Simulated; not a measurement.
# PbNCa3, r2SCAN: a self-consistent calculation at fixed positions

Program: an electronic-structure code (development build), plane waves with its own PAW datasets. The cell is strained, with displaced atoms. It was generated, and needn't be a real material.

## Input

Lengths are in Å, energies in eV and positions fractional. Keys for the starting density, mixing and convergence are left out.

```yaml
crystal:
  lattice:
    - [5.002461, 0.006092, -0.01862]
    - [0.006092, 5.009764, -0.013119]
    - [-0.01862, -0.013119, 5.016662]
  atoms:
    - { symbol: Pb, position: [0.491439, 0.516392, 0.507359] }
    - { symbol: "N", position: [0.978065, 0.005258, 0.018518] }
    - { symbol: Ca, position: [0.001661, 0.542785, 0.526438] }
    - { symbol: Ca, position: [0.511584, 0.02796, 0.521992] }
    - { symbol: Ca, position: [0.486508, 0.485236, 0.026579] }
kpoints:
  mp_grid: { grid: [4, 4, 4], shift: [0.0, 0.0, 0.0] }
magnetization:
  spin_polarized: false
scf:
  occupations: { method: fermi_dirac }
  lower_state_search: "off"
hamiltonian:
  pseudopotentials: { kind: paw }
  xc: r2scan
basis:
  ecutwfc: 500
```

## Result

- Free energy: -17762.2559 eV per cell, -3552.4512 eV per atom (its zero depends on the PAW datasets)
- Energy extrapolated to zero smearing: -17762.2115 eV per cell
- Valence electrons: 49
- k-points at the start of the run: 36
- Spin: not polarised

Electrons near each atom are the smooth valence density's integral over a sphere (radii in Å: Pb 1.40, N 1.02, Ca 1.40). The spheres may overlap, only waves up to 11 Å⁻¹ are summed, and the values aren't ionic charges.

| Atom | Electrons |
|---|---|
| Pb 1 | 13.02 |
| N 2 | 4.27 |
| Ca 3 | 8.79 |
| Ca 4 | 8.79 |
| Ca 5 | 8.79 |

Long-wave Fourier components of the smooth valence density, as its integral over the cell times exp(-iG·r), in electrons:

| h k l | d, Å | Re | Im |
|---|---|---|---|
| 0 0 1 | 5.016 | -14.2 | 1.03 |
| 0 1 0 | 5.010 | -14.0 | 0.98 |
| 1 0 0 | 5.002 | -14.2 | -0.14 |
| 1 0 -1 | 3.555 | 6.70 | -0.25 |
| 0 1 -1 | 3.554 | 6.77 | -2.20 |
| 1 1 0 | 3.544 | 6.90 | 4.38 |
| 0 1 1 | 3.536 | 6.18 | -2.14 |
| 1 -1 0 | 3.535 | 6.65 | -0.24 |
| 1 0 1 | 3.529 | 6.54 | 0.46 |
| 1 1 -1 | 2.907 | 12.0 | 1.35 |
| 1 -1 -1 | 2.892 | 11.7 | 3.88 |
| 1 -1 1 | 2.888 | 12.3 | -1.25 |
| 1 1 1 | 2.882 | 11.5 | -3.71 |
| 0 0 2 | 2.508 | 22.1 | -5.54 |

This state isn't known to be the ground state.
